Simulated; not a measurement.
# IrF6BaAs, a composed functional: a self-consistent calculation at fixed positions

Program: an electronic-structure code (development build), plane waves with its own PAW datasets. The cell is a crystal's, with a point defect. It was generated, and needn't be a real material.

## Input

Lengths are in Å, energies in eV and positions fractional. Keys for the starting density, mixing and convergence are left out.

```yaml
crystal:
  lattice:
    - [3.983961, 2.287057, 2.649278]
    - [-3.938749, 2.306036, 2.563706]
    - [0.039042, -4.568352, 2.584741]
  atoms:
    - { symbol: Ir, position: [0.961574, 0.01079, 0.027973] }
    - { symbol: F, position: [0.2526, 0.365591, 0.929309] }
    - { symbol: F, position: [0.924473, 0.208056, 0.327315] }
    - { symbol: F, position: [0.335305, 0.954398, 0.292629] }
    - { symbol: F, position: [0.751748, 0.606021, 0.039568] }
    - { symbol: F, position: [0.089916, 0.74628, 0.675821] }
    - { symbol: F, position: [0.654861, 0.069398, 0.766688] }
    - { symbol: Ba, position: [0.499813, 0.51531, 0.505465] }
    - { symbol: As, position: [0.935731, 0.059147, 0.56183] }
kpoints:
  mp_grid: { grid: [4, 4, 4], shift: [0.0, 0.0, 0.0] }
magnetization:
  spin_polarized: false
scf:
  occupations: { method: fermi_dirac, width: 0.0442 }
  lower_state_search: "off"
hamiltonian:
  pseudopotentials: { kind: paw }
  xc: { exchange: { pbe: 0.52, rpw86: 0.48 }, correlation: lyp }
basis:
  ecutwfc: 420
```

## Result

- Free energy: -27672.1816 eV per cell, -3074.6868 eV per atom (its zero depends on the PAW datasets)
- Energy extrapolated to zero smearing: -27672.1658 eV per cell
- Valence electrons: 84
- k-points at the start of the run: 36
- Spin: not polarised

Electrons near each atom are the smooth valence density's integral over a sphere (radii in Å: Ir 1.40, F 0.96, Ba 1.40, As 1.40). The spheres may overlap, only waves up to 11 Å⁻¹ are summed, and the values aren't ionic charges.

| Atom | Electrons |
|---|---|
| Ir 1 | 16.07 |
| F 2 | 6.62 |
| F 3 | 7.14 |
| F 4 | 6.62 |
| F 5 | 6.63 |
| F 6 | 6.68 |
| F 7 | 6.72 |
| Ba 8 | 7.27 |
| As 9 | 15.69 |

Long-wave Fourier components of the smooth valence density, as its integral over the cell times exp(-iG·r), in electrons:

| h k l | d, Å | Re | Im |
|---|---|---|---|
| 1 0 0 | 5.201 | 22.7 | 7.36 |
| 0 0 1 | 5.136 | 0.95 | 4.13 |
| 0 1 0 | 5.117 | 23.1 | -6.12 |
| 0 1 -1 | 3.971 | -1.17 | 1.72 |
| 1 -1 0 | 3.961 | 18.9 | 11.0 |
| 1 0 -1 | 3.954 | 4.21 | -0.14 |
| 1 0 1 | 3.414 | -0.09 | 2.35 |
| 1 1 0 | 3.399 | 21.9 | 2.09 |
| 0 1 1 | 3.356 | -5.69 | 0.67 |
| 1 -1 1 | 3.164 | 6.37 | -4.33 |
| 1 1 -1 | 3.149 | 7.96 | 1.52 |
| 1 -1 -1 | 3.110 | 11.3 | -3.59 |
| 2 0 0 | 2.601 | 7.16 | 10.1 |
| 1 1 1 | 2.599 | -30.2 | 3.20 |

This state isn't known to be the ground state.
